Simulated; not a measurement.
# BaEr2CoO5, PBE: a self-consistent calculation at fixed positions

Program: an electronic-structure code (development build), plane waves with its own PAW datasets. The cell is strained, with displaced atoms. It was generated, and needn't be a real material.

## Input

Lengths are in Å, energies in eV and positions fractional. Keys for the starting density, mixing and convergence are left out.

```yaml
crystal:
  lattice:
    - [-0.0274, 5.860186, -0.022215]
    - [3.770273, -0.017732, -0.018318]
    - [1.899452, 2.943213, -5.772968]
  atoms:
    - { symbol: Ba, position: [0.00995, 0.995744, 0.985812] }
    - { symbol: Er, position: [0.707013, 0.179757, 0.577237] }
    - { symbol: Er, position: [0.314366, 0.809804, 0.390869] }
    - { symbol: Co, position: [0.495245, 0.488135, 0.004099] }
    - { symbol: O, position: [0.503185, 0.000647, 0.990119] }
    - { symbol: O, position: [0.098082, 0.367101, 0.299984] }
    - { symbol: O, position: [0.600366, 0.345788, 0.30346] }
    - { symbol: O, position: [0.906618, 0.635581, 0.690088] }
    - { symbol: O, position: [0.40956, 0.63165, 0.714119] }
kpoints:
  mp_grid: { grid: [4, 5, 3], shift: [0.0, 0.0, 0.0] }
magnetization:
  spin_polarized: false
scf:
  occupations: { method: fermi_dirac }
  lower_state_search: "off"
hamiltonian:
  pseudopotentials: { kind: paw }
  xc: pbe
basis:
  ecutwfc: 420
```

## Result

- Free energy: -38094.0630 eV per cell, -4232.6737 eV per atom (its zero depends on the PAW datasets)
- Energy extrapolated to zero smearing: -38093.4341 eV per cell
- Valence electrons: 101
- k-points at the start of the run: 31
- Spin: not polarised

Electrons near each atom are the smooth valence density's integral over a sphere (radii in Å: Ba 1.40, Er 1.40, Co 1.39, O 0.95). The spheres may overlap, only waves up to 11 Å⁻¹ are summed, and the values aren't ionic charges.

| Atom | Electrons |
|---|---|
| Ba 1 | 7.35 |
| Er 2 | 20.16 |
| Er 3 | 20.06 |
| Co 4 | 16.93 |
| O 5 | 5.73 |
| O 6 | 5.62 |
| O 7 | 5.65 |
| O 8 | 5.59 |
| O 9 | 5.61 |

Long-wave Fourier components of the smooth valence density, as its integral over the cell times exp(-iG·r), in electrons:

| h k l | d, Å | Re | Im |
|---|---|---|---|
| 0 0 1 | 5.752 | -10.6 | -2.51 |
| 1 0 1 | 5.238 | -23.6 | -1.31 |
| 1 0 0 | 5.205 | -26.2 | 0.22 |
| 0 1 1 | 3.593 | -8.99 | 0.71 |
| 0 1 0 | 3.572 | -4.08 | -0.87 |
| 1 0 2 | 3.220 | 9.73 | 2.58 |
| 1 0 -1 | 3.198 | 9.54 | -5.15 |
| 1 -1 0 | 3.184 | -18.6 | 2.09 |
| 1 1 1 | 3.157 | -16.7 | -0.92 |
| 2 0 1 | 2.930 | 30.7 | 0.45 |
| 0 0 2 | 2.876 | 16.2 | 3.05 |
| 1 -1 -1 | 2.791 | 34.8 | -5.30 |
| 1 1 2 | 2.782 | 35.0 | 5.68 |
| 1 -1 1 | 2.781 | 32.6 | 0.49 |

This state isn't known to be the ground state.
